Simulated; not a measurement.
# Ge4Ca2Be4, HSE06: a self-consistent calculation at fixed positions

Program: an electronic-structure code (development build), plane waves with its own PAW datasets. The cell matches entry 7222659 of the Crystallography Open Database, at 0.993 times its volume per atom.

## Input

Lengths are in Å, energies in eV and positions fractional. Keys for the starting density, mixing and convergence are left out.

```yaml
crystal:
  lattice:
    - [4.010458, 0.0, 0.0]
    - [0.0, 4.010458, 0.0]
    - [0.0, 0.0, 9.896454]
  atoms:
    - { symbol: Ge, position: [0.25, 0.25, 0.368] }
    - { symbol: Ge, position: [0.75, 0.75, 0.632] }
    - { symbol: Ca, position: [0.25, 0.25, 0.749] }
    - { symbol: Ca, position: [0.75, 0.75, 0.251] }
    - { symbol: Be, position: [0.25, 0.25, 0.108] }
    - { symbol: Be, position: [0.75, 0.75, 0.892] }
    - { symbol: Ge, position: [0.75, 0.25, 0.0] }
    - { symbol: Ge, position: [0.25, 0.75, 0.0] }
    - { symbol: Be, position: [0.75, 0.25, 0.5] }
    - { symbol: Be, position: [0.25, 0.75, 0.5] }
kpoints:
  mp_grid: { grid: [3, 3, 1], shift: [0, 0, 0] }
magnetization:
  spin_polarized: false
scf:
  occupations: { method: fermi_dirac }
hamiltonian:
  pseudopotentials: { kind: paw }
  xc: hse06
basis:
  ecutwfc: 420
```

## Result

The hybrid ran on the mesh above. Its free energy and density were then corrected to a 5×5×2 mesh, by adding the change that a PBE run showed between the two meshes.

- Free energy: -21192.2472 eV per cell, -2119.2247 eV per atom (its zero depends on the PAW datasets)
- Valence electrons: 84
- k-points at the start of the run: 3
- Spin: not polarised

Electrons near each atom are the smooth valence density's integral over a sphere (radii in Å: Ge 1.40, Ca 1.40, Be 1.31). The spheres may overlap, only waves up to 11 Å⁻¹ are summed, and the values aren't ionic charges.

| Atom | Electrons |
|---|---|
| Ge 1 | 13.10 |
| Ge 2 | 13.10 |
| Ca 3 | 8.48 |
| Ca 4 | 8.48 |
| Be 5 | 2.17 |
| Be 6 | 2.17 |
| Ge 7 | 13.18 |
| Ge 8 | 13.18 |
| Be 9 | 1.85 |
| Be 10 | 1.85 |

Long-wave Fourier components of the smooth valence density, as its integral over the cell times exp(-iG·r), in electrons:

| h k l | d, Å | Re | Im |
|---|---|---|---|
| 0 0 1 | 9.896 | 7.78 | 0.00 |
| 0 0 2 | 4.948 | 9.48 | 0.00 |
| 0 1 1 | 3.717 | -4.11 | 0.00 |
| 0 1 -1 | 3.717 | 4.11 | 0.00 |
| 1 0 1 | 3.717 | -4.11 | 0.00 |
| 1 0 -1 | 3.717 | 4.11 | 0.00 |
| 0 0 3 | 3.299 | 34.8 | 0.00 |
| 0 1 2 | 3.116 | 18.3 | 0.00 |
| 0 1 -2 | 3.116 | -18.3 | 0.00 |
| 1 0 2 | 3.116 | 18.3 | 0.00 |
| 1 0 -2 | 3.116 | -18.3 | 0.00 |
| 1 1 0 | 2.836 | -10.5 | 0.00 |
| 1 -1 0 | 2.836 | 10.5 | 0.00 |
| 1 1 1 | 2.726 | 29.3 | 0.00 |

This state isn't known to be the ground state.
